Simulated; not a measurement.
# B2Br10, r2SCAN with spin-orbit coupling: a self-consistent calculation at fixed positions

Program: an electronic-structure code (development build), plane waves with its own PAW datasets. The cell is a known structure type with other elements put in, at an estimated volume. It was generated, and needn't be a real material.

## Input

Lengths are in Å, energies in eV and positions fractional. Keys for the starting density, mixing and convergence are left out.

```yaml
crystal:
  lattice:
    - [4.25789, -0.943199, 5.717144]
    - [-3.201859, 9.367878, 0.0]
    - [-3.024106, -0.943199, 5.717144]
  atoms:
    - { symbol: B, position: [0.224, 0.223, 0.875] }
    - { symbol: B, position: [0.776, 0.777, 0.125] }
    - { symbol: Br, position: [0.803, 0.043, 0.249] }
    - { symbol: Br, position: [0.197, 0.957, 0.751] }
    - { symbol: Br, position: [0.391, 0.163, 0.14] }
    - { symbol: Br, position: [0.609, 0.837, 0.86] }
    - { symbol: Br, position: [0.002, 0.264, 0.682] }
    - { symbol: Br, position: [0.998, 0.736, 0.318] }
    - { symbol: Br, position: [0.595, 0.352, 0.526] }
    - { symbol: Br, position: [0.405, 0.648, 0.474] }
    - { symbol: Br, position: [0.189, 0.445, 0.091] }
    - { symbol: Br, position: [0.811, 0.555, 0.909] }
kpoints:
  mp_grid: { grid: [3, 2, 3], shift: [0.5, 0.0, 0.5] }
magnetization:
  noncollinear: true
  spin_orbit: true
scf:
  occupations: { method: fermi_dirac }
hamiltonian:
  pseudopotentials: { kind: paw_fr }
  xc: r2scan
basis:
  ecutwfc: 500
```

## Result

- Free energy: -28199.5443 eV per cell, -2349.9620 eV per atom (its zero depends on the PAW datasets)
- Energy extrapolated to zero smearing: -28199.2389 eV per cell
- Valence electrons: 76
- k-points at the start of the run: 10
- Spin: spinor wavefunctions, with every site's spin moment under 0.01 μB

Electrons near each atom are the smooth valence density's integral over a sphere (radii in Å: B 1.15, Br 1.40). The spheres may overlap, only waves up to 11 Å⁻¹ are summed, and the values aren't ionic charges.

| Atom | Electrons |
|---|---|
| B 1 | 1.81 |
| B 2 | 1.81 |
| Br 3 | 5.82 |
| Br 4 | 5.82 |
| Br 5 | 5.78 |
| Br 6 | 5.78 |
| Br 7 | 5.81 |
| Br 8 | 5.81 |
| Br 9 | 5.82 |
| Br 10 | 5.82 |
| Br 11 | 5.80 |
| Br 12 | 5.80 |

Long-wave Fourier components of the smooth valence density, as its integral over the cell times exp(-iG·r), in electrons:

| h k l | d, Å | Re | Im |
|---|---|---|---|
| 0 1 0 | 9.243 | -0.92 | 0.00 |
| 1 -1 0 | 6.157 | 6.06 | 0.00 |
| 1 0 0 | 6.028 | 1.77 | 0.00 |
| 0 0 1 | 5.774 | 4.00 | 0.00 |
| 1 0 1 | 5.717 | 4.54 | 0.00 |
| 0 1 1 | 5.344 | 4.40 | 0.00 |
| 1 -1 1 | 5.260 | 3.57 | 0.00 |
| 0 2 0 | 4.622 | -4.34 | 0.00 |
| 0 1 -1 | 4.546 | 0.17 | 0.00 |
| 1 1 1 | 4.543 | 1.09 | 0.00 |
| 1 -2 0 | 4.534 | 2.40 | 0.00 |
| 1 1 0 | 4.382 | -5.00 | 0.00 |
| 0 2 1 | 3.970 | -2.27 | 0.00 |
| 1 -2 1 | 3.920 | -0.33 | 0.00 |

A later search on this cell and these settings reached a lower state, so the state above isn't the ground state.
